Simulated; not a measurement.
# Pd4I3Si4, PBE: a self-consistent calculation at fixed positions

Program: an electronic-structure code (development build), plane waves with its own PAW datasets. The cell is disordered. It was generated, and needn't be a real material.

## Input

Lengths are in Å, energies in eV and positions fractional. Keys for the starting density, mixing and convergence are left out.

```yaml
crystal:
  lattice:
    - [5.606013, -0.298951, 1.149391]
    - [0.610944, 5.95218, -0.62183]
    - [1.119883, -0.193089, 7.751172]
  atoms:
    - { symbol: Pd, position: [0.972626, 0.92512, 0.08308] }
    - { symbol: Pd, position: [0.810393, 0.041453, 0.490433] }
    - { symbol: Pd, position: [0.520922, 0.616656, 0.076196] }
    - { symbol: Pd, position: [0.217418, 0.35659, 0.370774] }
    - { symbol: I, position: [0.159317, 0.597342, 0.74116] }
    - { symbol: I, position: [0.717307, 0.579865, 0.601365] }
    - { symbol: I, position: [0.335814, 0.894832, 0.44535] }
    - { symbol: Si, position: [0.817269, 0.264648, 0.822697] }
    - { symbol: Si, position: [0.449928, 0.071277, 0.042645] }
    - { symbol: Si, position: [0.740836, 0.347966, 0.261338] }
    - { symbol: Si, position: [0.281258, 0.153333, 0.781707] }
kpoints:
  mp_grid: { grid: [4, 3, 3], shift: [0.0, 0.0, 0.0] }
magnetization:
  spin_polarized: false
scf:
  occupations: { method: fermi_dirac }
  lower_state_search: "off"
hamiltonian:
  pseudopotentials: { kind: paw }
  xc: pbe
basis:
  ecutwfc: 420
```

## Result

- Free energy: -52967.6069 eV per cell, -4815.2370 eV per atom (its zero depends on the PAW datasets)
- Energy extrapolated to zero smearing: -52967.5085 eV per cell
- Valence electrons: 139
- k-points at the start of the run: 19
- Spin: not polarised

Electrons near each atom are the smooth valence density's integral over a sphere (radii in Å: Pd 1.40, I 1.40, Si 1.40). The spheres may overlap, only waves up to 11 Å⁻¹ are summed, and the values aren't ionic charges.

| Atom | Electrons |
|---|---|
| Pd 1 | 16.99 |
| Pd 2 | 17.08 |
| Pd 3 | 17.01 |
| Pd 4 | 17.08 |
| I 5 | 15.13 |
| I 6 | 15.11 |
| I 7 | 15.03 |
| Si 8 | 3.03 |
| Si 9 | 2.95 |
| Si 10 | 2.82 |
| Si 11 | 2.98 |

Long-wave Fourier components of the smooth valence density, as its integral over the cell times exp(-iG·r), in electrons:

| h k l | d, Å | Re | Im |
|---|---|---|---|
| 0 0 1 | 7.307 | -21.5 | -7.87 |
| 0 1 0 | 5.963 | -2.98 | 16.8 |
| 1 0 0 | 5.377 | 4.26 | -4.56 |
| 1 0 1 | 5.288 | -7.30 | 7.05 |
| 0 1 -1 | 4.943 | 3.83 | 26.6 |
| 0 1 1 | 4.353 | -11.5 | -3.79 |
| 1 1 0 | 4.139 | 14.4 | 1.02 |
| 1 -1 1 | 4.006 | 26.1 | -27.3 |
| 1 1 1 | 3.909 | 13.5 | -2.18 |
| 1 -1 0 | 3.862 | 17.3 | 15.9 |
| 1 0 -1 | 3.756 | 4.34 | -4.40 |
| 1 0 2 | 3.666 | 20.9 | 20.8 |
| 0 0 2 | 3.653 | 25.0 | -11.3 |
| 1 1 -1 | 3.357 | 20.3 | 5.84 |

This state isn't known to be the ground state.
